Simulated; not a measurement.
# La4Au4Ge4, PBE: a self-consistent calculation at fixed positions

Program: an electronic-structure code (development build), plane waves with its own PAW datasets. The cell is strained, with displaced atoms. It was generated, and needn't be a real material.

## Input

Lengths are in Å, energies in eV and positions fractional. Keys for the starting density, mixing and convergence are left out.

```yaml
crystal:
  lattice:
    - [6.65122, 3.670615, -0.130675]
    - [-2.264633, 3.752991, -0.032214]
    - [4.36789, -0.161202, 8.14185]
  atoms:
    - { symbol: La, position: [0.478211, 0.521604, 0.018231] }
    - { symbol: La, position: [0.024294, 0.053975, 0.024946] }
    - { symbol: La, position: [0.219224, 0.718894, 0.503042] }
    - { symbol: La, position: [0.684509, 0.238831, 0.504276] }
    - { symbol: Au, position: [0.055147, 0.603437, 0.228973] }
    - { symbol: Au, position: [0.51041, 0.083401, 0.238815] }
    - { symbol: Au, position: [0.442738, 0.836037, 0.75276] }
    - { symbol: Au, position: [0.965549, 0.397511, 0.761408] }
    - { symbol: Ge, position: [0.295099, 0.337539, 0.746668] }
    - { symbol: Ge, position: [0.805545, 0.872049, 0.751841] }
    - { symbol: Ge, position: [0.19957, 0.08782, 0.270679] }
    - { symbol: Ge, position: [0.674213, 0.653376, 0.287072] }
kpoints:
  mp_grid: { grid: [3, 4, 3], shift: [0.0, 0.5, 0.5] }
magnetization:
  spin_polarized: false
scf:
  occupations: { method: fermi_dirac }
  lower_state_search: "off"
hamiltonian:
  pseudopotentials: { kind: paw }
  xc: pbe
basis:
  ecutwfc: 420
```

## Result

- Free energy: -94785.2050 eV per cell, -7898.7671 eV per atom (its zero depends on the PAW datasets)
- Energy extrapolated to zero smearing: -94785.1273 eV per cell
- Valence electrons: 176
- k-points at the start of the run: 18
- Spin: not polarised

Electrons near each atom are the smooth valence density's integral over a sphere (radii in Å: La 1.40, Au 1.40, Ge 1.40). The spheres may overlap, only waves up to 11 Å⁻¹ are summed, and the values aren't ionic charges.

| Atom | Electrons |
|---|---|
| La 1 | 8.26 |
| La 2 | 8.30 |
| La 3 | 8.27 |
| La 4 | 8.27 |
| Au 5 | 18.14 |
| Au 6 | 18.19 |
| Au 7 | 18.07 |
| Au 8 | 18.05 |
| Ge 9 | 13.38 |
| Ge 10 | 13.07 |
| Ge 11 | 13.56 |
| Ge 12 | 13.14 |

Long-wave Fourier components of the smooth valence density, as the integral over the cell of the density times exp(-iG·r), in electrons:

| h k l | d, Å | Re | Im |
|---|---|---|---|
| 0 0 1 | 8.187 | 0.08 | -1.46 |
| 1 0 0 | 6.977 | -3.25 | -11.3 |
| 1 0 1 | 6.796 | 1.15 | 0.77 |
| 1 0 -1 | 4.505 | 6.87 | -6.14 |
| 1 0 2 | 4.360 | -4.73 | 3.80 |
| 0 1 -1 | 4.247 | -2.66 | 4.87 |
| 0 1 0 | 4.215 | 0.91 | 5.87 |
| 0 0 2 | 4.093 | -76.5 | 0.62 |
| 1 -1 1 | 3.859 | -25.7 | 7.41 |
| 2 0 1 | 3.794 | -27.8 | 2.61 |
| 1 1 0 | 3.731 | -29.8 | -5.12 |
| 1 -1 0 | 3.496 | -8.39 | 3.44 |
| 2 0 0 | 3.488 | 15.1 | -4.13 |
| 1 -1 2 | 3.485 | 8.73 | 4.55 |

This state isn't known to be the ground state.
